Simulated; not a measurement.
# S8Cu4Pb2Ge2, PBE: a self-consistent calculation at fixed positions

Program: an electronic-structure code (development build), plane waves with its own PAW datasets. The cell is a known structure type with other elements put in, at an estimated volume. It was generated, and needn't be a real material.

## Input

Lengths are in Å, energies in eV and positions fractional. Keys for the starting density, mixing and convergence are left out.

```yaml
crystal:
  lattice:
    - [7.897049, 0.0, 0.0]
    - [0.0, 6.72974, 0.0]
    - [0.0, 0.0, 6.466915]
  atoms:
    - { symbol: S, position: [0.226, 0.344, 0.359] }
    - { symbol: S, position: [0.274, 0.656, 0.859] }
    - { symbol: S, position: [0.774, 0.344, 0.359] }
    - { symbol: S, position: [0.726, 0.656, 0.859] }
    - { symbol: S, position: [0.0, 0.199, 0.838] }
    - { symbol: S, position: [0.5, 0.801, 0.338] }
    - { symbol: Cu, position: [0.252, 0.324, 0.0] }
    - { symbol: Cu, position: [0.248, 0.676, 0.5] }
    - { symbol: Cu, position: [0.748, 0.324, 0.0] }
    - { symbol: Cu, position: [0.752, 0.676, 0.5] }
    - { symbol: S, position: [0.0, 0.851, 0.394] }
    - { symbol: S, position: [0.5, 0.149, 0.894] }
    - { symbol: Pb, position: [0.0, 0.848, 0.995] }
    - { symbol: Pb, position: [0.5, 0.152, 0.495] }
    - { symbol: Ge, position: [0.0, 0.179, 0.49] }
    - { symbol: Ge, position: [0.5, 0.821, 0.99] }
kpoints:
  mp_grid: { grid: [3, 3, 3], shift: [0.0, 0.5, 0.5] }
magnetization:
  spin_polarized: false
scf:
  occupations: { method: fermi_dirac, width: 0.0926 }
  lower_state_search: "off"
hamiltonian:
  pseudopotentials: { kind: paw }
  xc: pbe
basis:
  ecutwfc: 420
```

## Result

- Free energy: -66123.6931 eV per cell, -4132.7308 eV per atom (its zero depends on the PAW datasets)
- Energy extrapolated to zero smearing: -66123.6876 eV per cell
- Valence electrons: 180
- k-points at the start of the run: 8
- Spin: not polarised

Electrons near each atom are the smooth valence density's integral over a sphere (radii in Å: S 1.32, Cu 1.40, Pb 1.40, Ge 1.40). The spheres may overlap, only waves up to 11 Å⁻¹ are summed, and the values aren't ionic charges.

| Atom | Electrons |
|---|---|
| S 1 | 5.43 |
| S 2 | 5.43 |
| S 3 | 5.43 |
| S 4 | 5.43 |
| S 5 | 5.46 |
| S 6 | 5.46 |
| Cu 7 | 18.51 |
| Cu 8 | 18.51 |
| Cu 9 | 18.51 |
| Cu 10 | 18.51 |
| S 11 | 5.43 |
| S 12 | 5.43 |
| Pb 13 | 12.08 |
| Pb 14 | 12.08 |
| Ge 15 | 13.19 |
| Ge 16 | 13.19 |

Long-wave Fourier components of the smooth valence density, as the integral over the cell of the density times exp(-iG·r), in electrons:

| h k l | d, Å | Re | Im |
|---|---|---|---|
| 0 1 0 | 6.730 | -9.40 | 0.00 |
| 1 1 0 | 5.122 | 0.00 | -6.51 |
| 1 -1 0 | 5.122 | 0.00 | 6.51 |
| 1 0 1 | 5.003 | -7.01 | -0.80 |
| 1 0 -1 | 5.003 | -7.01 | 0.80 |
| 0 1 1 | 4.663 | -1.70 | -23.0 |
| 0 1 -1 | 4.663 | 1.70 | -23.0 |
| 1 1 1 | 4.015 | 0.41 | 0.07 |
| 1 1 -1 | 4.015 | 0.41 | -0.07 |
| 1 -1 1 | 4.015 | 0.41 | 0.07 |
| 1 -1 -1 | 4.015 | 0.41 | -0.07 |
| 2 0 0 | 3.949 | -23.2 | 0.00 |
| 2 1 0 | 3.406 | 58.5 | 0.00 |
| 2 -1 0 | 3.406 | 58.5 | 0.00 |

This state isn't known to be the ground state.
